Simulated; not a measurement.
# VO2Li, r2SCAN +U with spin-orbit coupling: a self-consistent calculation at fixed positions

Program: an electronic-structure code (development build), plane waves with its own PAW datasets. The cell matches entry 1529719 of the Crystallography Open Database, at 1.041 times its volume per atom.

## Input

Lengths are in Å, energies in eV and positions fractional. Keys for the starting density, mixing and convergence are left out.

```yaml
crystal:
  lattice:
    - [2.87571, 0.0, 0.0]
    - [-1.437855, 2.490444, 0.0]
    - [-1.437855, 0.830148, 4.991136]
  atoms:
    - { symbol: V, position: [0.5, 0.5, 0.5], spin: 2, spin_axis: [1.0, 0.0, 0.0] }
    - { symbol: O, position: [0.2418, 0.7582, 0.7254] }
    - { symbol: O, position: [0.7582, 0.2418, 0.2746] }
    - { symbol: Li, position: [0.0, 0.0, 0.0] }
kpoints:
  mp_grid: { grid: [7, 7, 4], shift: [0.0, 0.0, 0.5] }
magnetization:
  noncollinear: true
  spin_orbit: true
scf:
  occupations: { method: methfessel_paxton, width: 0.1451 }
hamiltonian:
  pseudopotentials: { kind: paw_fr }
  xc: r2scan
  hubbard:
    projectors: all-electron-ortho-atomic
    sites: [{ species: V, l: d, u_eff: 4.06 }]
basis:
  ecutwfc: 500
```

## Result

- Free energy: -4260.9464 eV per cell, -1065.2366 eV per atom (its zero depends on the PAW datasets)
- Energy extrapolated to zero smearing: -4260.9464 eV per cell
- Valence electrons: 28
- k-points at the start of the run: 98
- Spin: spinor wavefunctions
- Total spin moment of the cell: about (2.0, 0.0, 0.0) μB

Electrons near each atom are the smooth valence density's integral over a sphere (radii in Å: V 1.40, O 0.95, Li 1.40). The spheres may overlap, only waves up to 11 Å⁻¹ are summed, and the values aren't ionic charges. The spin moments are the program's own, under a smooth weight round each atom that overlaps its neighbours', so an atom can show some of a neighbour's spin and they needn't add up to the total.

| Atom | Electrons | Spin moment (x, y, z), μB |
|---|---|---|
| V 1 | 12.96 | 1.72, 0.00, 0.00 |
| O 2 | 5.84 | 0.26, 0.00, 0.00 |
| O 3 | 5.84 | 0.26, 0.00, 0.00 |
| Li 4 | 3.21 | 0.01, 0.00, 0.00 |

Eigenvalues of the Hubbard occupation matrices (spin and orbital together):

- V 1 3d: 0.07 0.07 0.08 0.13 0.21 0.21 0.25 0.25 0.99 0.99

Long-wave Fourier components of the smooth valence density, as its integral over the cell times exp(-iG·r), in electrons:

| h k l | d, Å | Re | Im |
|---|---|---|---|
| 0 0 1 | 4.991 | -9.97 | 0.00 |
| 0 0 2 | 2.496 | 1.37 | 0.00 |
| 0 1 0 | 2.457 | -4.92 | 0.00 |
| 1 0 0 | 2.457 | -4.92 | 0.00 |
| 1 -1 -1 | 2.457 | -4.92 | 0.00 |
| 0 1 1 | 2.363 | 0.97 | 0.00 |
| 1 0 -1 | 2.363 | 0.97 | 0.00 |
| 1 -1 0 | 2.363 | 0.97 | 0.00 |
| 0 1 -1 | 2.074 | 13.8 | 0.00 |
| 1 -1 -2 | 2.074 | 13.8 | 0.00 |
| 1 0 1 | 2.074 | 13.8 | 0.00 |
| 0 1 2 | 1.915 | -2.57 | 0.00 |
| 1 0 -2 | 1.915 | -2.57 | 0.00 |
| 1 -1 1 | 1.915 | -2.57 | 0.00 |

This state isn't known to be the ground state.
